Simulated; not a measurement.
# Se4Co3, HSE06: a self-consistent calculation at fixed positions

Program: an electronic-structure code (development build), plane waves with its own PAW datasets. The cell matches entry 9012804 of the Crystallography Open Database, at 0.980 times its volume per atom.

## Input

Lengths are in Å, energies in eV and positions fractional. Keys for the starting density, mixing and convergence are left out.

```yaml
crystal:
  lattice:
    - [0.0, 3.549505, 0.0]
    - [5.925891, -1.774752, 0.0]
    - [2.985212, 0.0, -5.314144]
  atoms:
    - { symbol: Se, position: [0.6181, 0.2362, 0.041] }
    - { symbol: Se, position: [0.3819, 0.7638, 0.959] }
    - { symbol: Se, position: [0.1346, 0.2692, 0.54] }
    - { symbol: Se, position: [0.8654, 0.7308, 0.46] }
    - { symbol: Co, position: [0.5, 0.0, 0.5] }
    - { symbol: Co, position: [0.7567, 0.5134, 0.222] }
    - { symbol: Co, position: [0.2433, 0.4866, 0.778] }
kpoints:
  mp_grid: { grid: [4, 2, 2], shift: [0, 0, 0] }
magnetization:
  spin_polarized: false
scf:
  occupations: { method: fermi_dirac, width: 0.0985 }
hamiltonian:
  pseudopotentials: { kind: paw }
  xc: hse06
basis:
  ecutwfc: 420
```

## Result

The hybrid ran on the mesh above. Its free energy and density were then corrected to a 5×4×4 mesh, by adding the change that a PBE run showed between the two meshes.

- Free energy: -37255.9117 eV per cell, -5322.2731 eV per atom (its zero depends on the PAW datasets)
- Valence electrons: 115
- k-points at the start of the run: 12
- Spin: not polarised

Electrons near each atom are the smooth valence density's integral over a sphere (radii in Å: Se 1.40, Co 1.39). The spheres may overlap, only waves up to 11 Å⁻¹ are summed, and the values aren't ionic charges.

| Atom | Electrons |
|---|---|
| Se 1 | 15.19 |
| Se 2 | 15.19 |
| Se 3 | 15.21 |
| Se 4 | 15.21 |
| Co 5 | 16.86 |
| Co 6 | 17.02 |
| Co 7 | 17.02 |

Long-wave Fourier components of the smooth valence density, as its integral over the cell times exp(-iG·r), in electrons:

| h k l | d, Å | Re | Im |
|---|---|---|---|
| 0 0 1 | 5.314 | -9.86 | 0.00 |
| 0 1 1 | 5.185 | -12.7 | 0.00 |
| 0 1 0 | 5.167 | -16.0 | 0.00 |
| 1 0 0 | 3.357 | -13.8 | 0.00 |
| 1 -1 0 | 3.357 | -13.8 | 0.00 |
| 1 0 1 | 3.067 | 16.1 | 0.00 |
| 1 -1 -1 | 3.067 | 16.1 | 0.00 |
| 0 1 2 | 3.046 | 15.3 | 0.00 |
| 0 1 -1 | 3.035 | -14.7 | 0.00 |
| 0 2 1 | 2.963 | -14.8 | 0.00 |
| 0 0 2 | 2.657 | 24.5 | 0.00 |
| 1 0 -1 | 2.654 | -45.4 | 0.00 |
| 1 -1 1 | 2.654 | -45.4 | 0.00 |
| 1 1 1 | 2.621 | 22.5 | 0.00 |

This state isn't known to be the ground state.
